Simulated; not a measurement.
# Ta4Te4S4Ga, a composed functional: a self-consistent calculation at fixed positions

Program: an electronic-structure code (development build), plane waves with its own PAW datasets. The cell is a known structure type with other elements put in, at an estimated volume. It was generated, and needn't be a real material.

## Input

Lengths are in Å, energies in eV and positions fractional. Keys for the starting density, mixing and convergence are left out.

```yaml
crystal:
  lattice:
    - [0.0, 5.272235, 5.272235]
    - [5.272235, 0.0, 5.272235]
    - [5.272235, 5.272235, 0.0]
  atoms:
    - { symbol: Ta, position: [0.5985, 0.5985, 0.5985] }
    - { symbol: Ta, position: [0.2045, 0.5985, 0.5985] }
    - { symbol: Ta, position: [0.5985, 0.5985, 0.2045] }
    - { symbol: Ta, position: [0.5985, 0.2045, 0.5985] }
    - { symbol: Te, position: [0.86367, 0.86367, 0.86367] }
    - { symbol: Te, position: [0.40899, 0.86367, 0.86367] }
    - { symbol: Te, position: [0.86367, 0.86367, 0.40899] }
    - { symbol: Te, position: [0.86367, 0.40899, 0.86367] }
    - { symbol: S, position: [0.36673, 0.36673, 0.36673] }
    - { symbol: S, position: [0.89981, 0.36673, 0.36673] }
    - { symbol: S, position: [0.36673, 0.36673, 0.89981] }
    - { symbol: S, position: [0.36673, 0.89981, 0.36673] }
    - { symbol: Ga, position: [0.0, 0.0, 0.0] }
kpoints:
  mp_grid: { grid: [3, 3, 3], shift: [0.0, 0.0, 0.0] }
magnetization:
  spin_polarized: false
scf:
  occupations: { method: fermi_dirac, width: 0.0535 }
  lower_state_search: "off"
hamiltonian:
  pseudopotentials: { kind: paw }
  xc: { exchange: r2scan, correlation: pbesol }
basis:
  ecutwfc: 500
```

## Result

- Free energy: -75283.3054 eV per cell, -5791.0235 eV per atom (its zero depends on the PAW datasets)
- Energy extrapolated to zero smearing: -75283.2591 eV per cell
- Valence electrons: 153
- k-points at the start of the run: 4
- Spin: not polarised

Electrons near each atom are the smooth valence density's integral over a sphere (radii in Å: Ta 1.40, Te 1.40, S 1.32, Ga 1.40). The spheres may overlap, only waves up to 11 Å⁻¹ are summed, and the values aren't ionic charges.

| Atom | Electrons |
|---|---|
| Ta 1 | 11.26 |
| Ta 2 | 11.26 |
| Ta 3 | 11.26 |
| Ta 4 | 11.26 |
| Te 5 | 14.38 |
| Te 6 | 14.38 |
| Te 7 | 14.38 |
| Te 8 | 14.38 |
| S 9 | 5.45 |
| S 10 | 5.45 |
| S 11 | 5.45 |
| S 12 | 5.45 |
| Ga 13 | 12.40 |

Long-wave Fourier components of the smooth valence density, as its integral over the cell times exp(-iG·r), in electrons:

| h k l | d, Å | Re | Im |
|---|---|---|---|
| 0 0 1 | 6.088 | -2.09 | 24.0 |
| 0 1 0 | 6.088 | -2.09 | 24.0 |
| 1 0 0 | 6.088 | -2.09 | 24.0 |
| 1 1 1 | 6.088 | -2.09 | -24.0 |
| 0 1 1 | 5.272 | 15.2 | 0.00 |
| 1 0 1 | 5.272 | 15.2 | 0.00 |
| 1 1 0 | 5.272 | 15.2 | 0.00 |
| 0 1 -1 | 3.728 | 14.5 | 0.00 |
| 1 0 -1 | 3.728 | 14.5 | 0.00 |
| 1 1 2 | 3.728 | 14.5 | 0.00 |
| 1 -1 0 | 3.728 | 14.5 | 0.00 |
| 1 2 1 | 3.728 | 14.5 | 0.00 |
| 2 1 1 | 3.728 | 14.5 | 0.00 |
| 0 1 2 | 3.179 | 4.41 | 17.5 |

This state isn't known to be the ground state.
